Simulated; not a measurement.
# K2ScF6Na, PBE0: a self-consistent calculation at fixed positions

Program: an electronic-structure code (development build), plane waves with its own PAW datasets. The cell is strained, with displaced atoms. It was generated, and needn't be a real material.

## Input

Lengths are in Å, energies in eV and positions fractional. Keys for the starting density, mixing and convergence are left out.

```yaml
crystal:
  lattice:
    - [0.114877, 4.249096, 4.336566]
    - [4.306335, 0.053142, 4.398301]
    - [4.383026, 4.387522, -0.023549]
  atoms:
    - { symbol: K, position: [0.229373, 0.277997, 0.24688] }
    - { symbol: K, position: [0.694881, 0.749283, 0.753968] }
    - { symbol: Sc, position: [0.969116, 0.01018, 0.990074] }
    - { symbol: F, position: [0.756911, 0.222855, 0.231427] }
    - { symbol: F, position: [0.20819, 0.787718, 0.229125] }
    - { symbol: F, position: [0.269598, 0.781838, 0.750569] }
    - { symbol: F, position: [0.768299, 0.210191, 0.791052] }
    - { symbol: F, position: [0.283051, 0.215587, 0.747714] }
    - { symbol: F, position: [0.81778, 0.701572, 0.290462] }
    - { symbol: Na, position: [0.480601, 0.472744, 0.509644] }
kpoints:
  mp_grid: { grid: [2, 2, 2], shift: [0, 0, 0] }
magnetization:
  spin_polarized: false
scf:
  occupations: { method: fermi_dirac }
hamiltonian:
  pseudopotentials: { kind: paw }
  xc: pbe0
basis:
  ecutwfc: 420
```

## Result

The hybrid ran on the mesh above. Its free energy and density were then corrected to a 4×4×4 mesh, by adding the change that a PBE run showed between the two meshes.

- Free energy: -11565.7494 eV per cell, -1156.5749 eV per atom (its zero depends on the PAW datasets)
- Valence electrons: 80
- k-points at the start of the run: 8
- Spin: not polarised

Electrons near each atom are the smooth valence density's integral over a sphere (radii in Å: K 1.40, Sc 1.40, F 0.96, Na 1.40). The spheres may overlap, only waves up to 11 Å⁻¹ are summed, and the values aren't ionic charges.

| Atom | Electrons |
|---|---|
| K 1 | 7.81 |
| K 2 | 7.84 |
| Sc 3 | 10.64 |
| F 4 | 6.77 |
| F 5 | 6.76 |
| F 6 | 6.76 |
| F 7 | 6.86 |
| F 8 | 6.75 |
| F 9 | 6.75 |
| Na 10 | 8.49 |

Long-wave Fourier components of the smooth valence density, as its integral over the cell times exp(-iG·r), in electrons:

| h k l | d, Å | Re | Im |
|---|---|---|---|
| 0 0 1 | 5.079 | 2.48 | 1.00 |
| 1 1 1 | 5.043 | 11.3 | -0.56 |
| 0 1 0 | 4.957 | 4.48 | -1.79 |
| 1 0 0 | 4.864 | 2.28 | -0.08 |
| 1 1 0 | 4.378 | 14.8 | 1.76 |
| 1 0 1 | 4.288 | 14.7 | -6.37 |
| 0 1 1 | 4.284 | 15.4 | 2.49 |
| 1 1 2 | 3.101 | 11.9 | 1.46 |
| 0 1 -1 | 3.095 | 13.8 | -5.79 |
| 1 2 1 | 3.077 | 12.5 | 4.01 |
| 1 0 -1 | 3.048 | 11.7 | 9.80 |
| 2 1 1 | 3.033 | 11.8 | 11.2 |
| 1 -1 0 | 2.965 | 10.3 | -1.53 |
| 1 1 -1 | 2.649 | -0.65 | -1.44 |

This state isn't known to be the ground state.
